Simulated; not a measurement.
# YCd, a composed functional: a self-consistent calculation at fixed positions

Program: an electronic-structure code (development build), plane waves with its own PAW datasets. The cell is a known structure type with other elements put in, at an estimated volume. It was generated, and needn't be a real material.

## Input

Lengths are in Å, energies in eV and positions fractional. Keys for the starting density, mixing and convergence are left out.

```yaml
crystal:
  lattice:
    - [3.728523, 0.0, 0.0]
    - [0.0, 3.728523, 0.0]
    - [0.0, 0.0, 3.728523]
  atoms:
    - { symbol: "Y", position: [0.5, 0.5, 0.5] }
    - { symbol: Cd, position: [0.0, 0.0, 0.0] }
kpoints:
  mp_grid: { grid: [5, 5, 5], shift: [0.5, 0.5, 0.5] }
magnetization:
  spin_polarized: false
scf:
  occupations: { method: fermi_dirac }
  lower_state_search: "off"
hamiltonian:
  pseudopotentials: { kind: paw }
  xc: { exchange: r2scan, correlation: pbe }
basis:
  ecutwfc: 500
```

## Result

- Free energy: -12127.7957 eV per cell, -6063.8978 eV per atom (its zero depends on the PAW datasets)
- Energy extrapolated to zero smearing: -12127.7733 eV per cell
- Valence electrons: 31
- k-points at the start of the run: 10
- Spin: not polarised

Electrons near each atom are the smooth valence density's integral over a sphere (radii in Å: Y 1.40, Cd 1.40). The spheres may overlap, only waves up to 11 Å⁻¹ are summed, and the values aren't ionic charges.

| Atom | Electrons |
|---|---|
| Y 1 | 8.75 |
| Cd 2 | 18.84 |

Long-wave Fourier components of the smooth valence density, as its integral over the cell times exp(-iG·r), in electrons:

| h k l | d, Å | Re | Im |
|---|---|---|---|
| 0 0 1 | 3.728 | 8.89 | 0.00 |
| 0 1 0 | 3.728 | 8.89 | 0.00 |
| 1 0 0 | 3.728 | 8.89 | 0.00 |
| 0 1 1 | 2.636 | 16.6 | 0.00 |
| 0 1 -1 | 2.636 | 16.6 | 0.00 |
| 1 0 1 | 2.636 | 16.6 | 0.00 |
| 1 0 -1 | 2.636 | 16.6 | 0.00 |
| 1 1 0 | 2.636 | 16.6 | 0.00 |
| 1 -1 0 | 2.636 | 16.6 | 0.00 |
| 1 1 1 | 2.153 | 6.61 | 0.00 |
| 1 1 -1 | 2.153 | 6.61 | 0.00 |
| 1 -1 1 | 2.153 | 6.61 | 0.00 |
| 1 -1 -1 | 2.153 | 6.61 | 0.00 |
| 0 0 2 | 1.864 | 10.9 | 0.00 |

This state isn't known to be the ground state.
